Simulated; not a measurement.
# Cu4Si2O8, r2SCAN: a self-consistent calculation at fixed positions

Program: an electronic-structure code (development build), plane waves with its own PAW datasets. The cell is a known structure type with other elements put in, at an estimated volume. It was generated, and needn't be a real material.

## Input

Lengths are in Å, energies in eV and positions fractional. Keys for the starting density, mixing and convergence are left out.

```yaml
crystal:
  lattice:
    - [0.0, 4.14925145, 4.14925145]
    - [4.14925145, 0.0, 4.14925145]
    - [4.14925145, 4.14925145, 0.0]
  atoms:
    - { symbol: Cu, position: [0.625, 0.625, 0.625] }
    - { symbol: Cu, position: [0.125, 0.625, 0.625] }
    - { symbol: Cu, position: [0.625, 0.625, 0.125] }
    - { symbol: Cu, position: [0.625, 0.125, 0.625] }
    - { symbol: Si, position: [0.0, 0.0, 0.0] }
    - { symbol: Si, position: [0.25, 0.25, 0.25] }
    - { symbol: O, position: [0.3685, 0.3685, 0.3685] }
    - { symbol: O, position: [0.3555, 0.8815, 0.8815] }
    - { symbol: O, position: [0.3685, 0.3685, 0.8945] }
    - { symbol: O, position: [0.8815, 0.3555, 0.8815] }
    - { symbol: O, position: [0.8945, 0.3685, 0.3685] }
    - { symbol: O, position: [0.8815, 0.8815, 0.8815] }
    - { symbol: O, position: [0.3685, 0.8945, 0.3685] }
    - { symbol: O, position: [0.8815, 0.8815, 0.3555] }
kpoints:
  mp_grid: { grid: [4, 4, 4], shift: [0.0, 0.0, 0.0] }
magnetization:
  spin_polarized: false
scf:
  occupations: { method: tetrahedron }
  lower_state_search: "off"
hamiltonian:
  pseudopotentials: { kind: paw }
  xc: r2scan
basis:
  ecutwfc: 500
```

## Result

- Free energy: -32350.9767 eV per cell, -2310.7841 eV per atom (its zero depends on the PAW datasets)
- Valence electrons: 132
- k-points at the start of the run: 8
- Spin: not polarised

Electrons near each atom are the smooth valence density's integral over a sphere (radii in Å: Cu 1.40, Si 1.40, O 0.95). The spheres may overlap, only waves up to 11 Å⁻¹ are summed, and the values aren't ionic charges.

| Atom | Electrons |
|---|---|
| Cu 1 | 18.56 |
| Cu 2 | 18.56 |
| Cu 3 | 18.56 |
| Cu 4 | 18.56 |
| Si 5 | 5.88 |
| Si 6 | 5.88 |
| O 7 | 5.77 |
| O 8 | 5.77 |
| O 9 | 5.77 |
| O 10 | 5.77 |
| O 11 | 5.77 |
| O 12 | 5.77 |
| O 13 | 5.77 |
| O 14 | 5.77 |

Long-wave Fourier components of the smooth valence density, as its integral over the cell times exp(-iG·r), in electrons:

| h k l | d, Å | Re | Im |
|---|---|---|---|
| 0 0 1 | 4.791 | -19.7 | 19.7 |
| 0 1 0 | 4.791 | -19.7 | 19.7 |
| 1 0 0 | 4.791 | -19.7 | 19.7 |
| 1 1 1 | 4.791 | -19.7 | -19.7 |
| 0 1 -1 | 2.934 | 1.77 | 0.00 |
| 1 0 -1 | 2.934 | 1.77 | 0.00 |
| 1 1 2 | 2.934 | 1.77 | 0.00 |
| 1 2 1 | 2.934 | 1.77 | 0.00 |
| 1 -1 0 | 2.934 | 1.77 | 0.00 |
| 2 1 1 | 2.934 | 1.77 | 0.00 |
| 0 1 2 | 2.502 | 19.7 | 19.7 |
| 0 2 1 | 2.502 | 19.7 | 19.7 |
| 1 0 2 | 2.502 | 19.7 | 19.7 |
| 1 1 -1 | 2.502 | 19.7 | -19.7 |

This state isn't known to be the ground state.
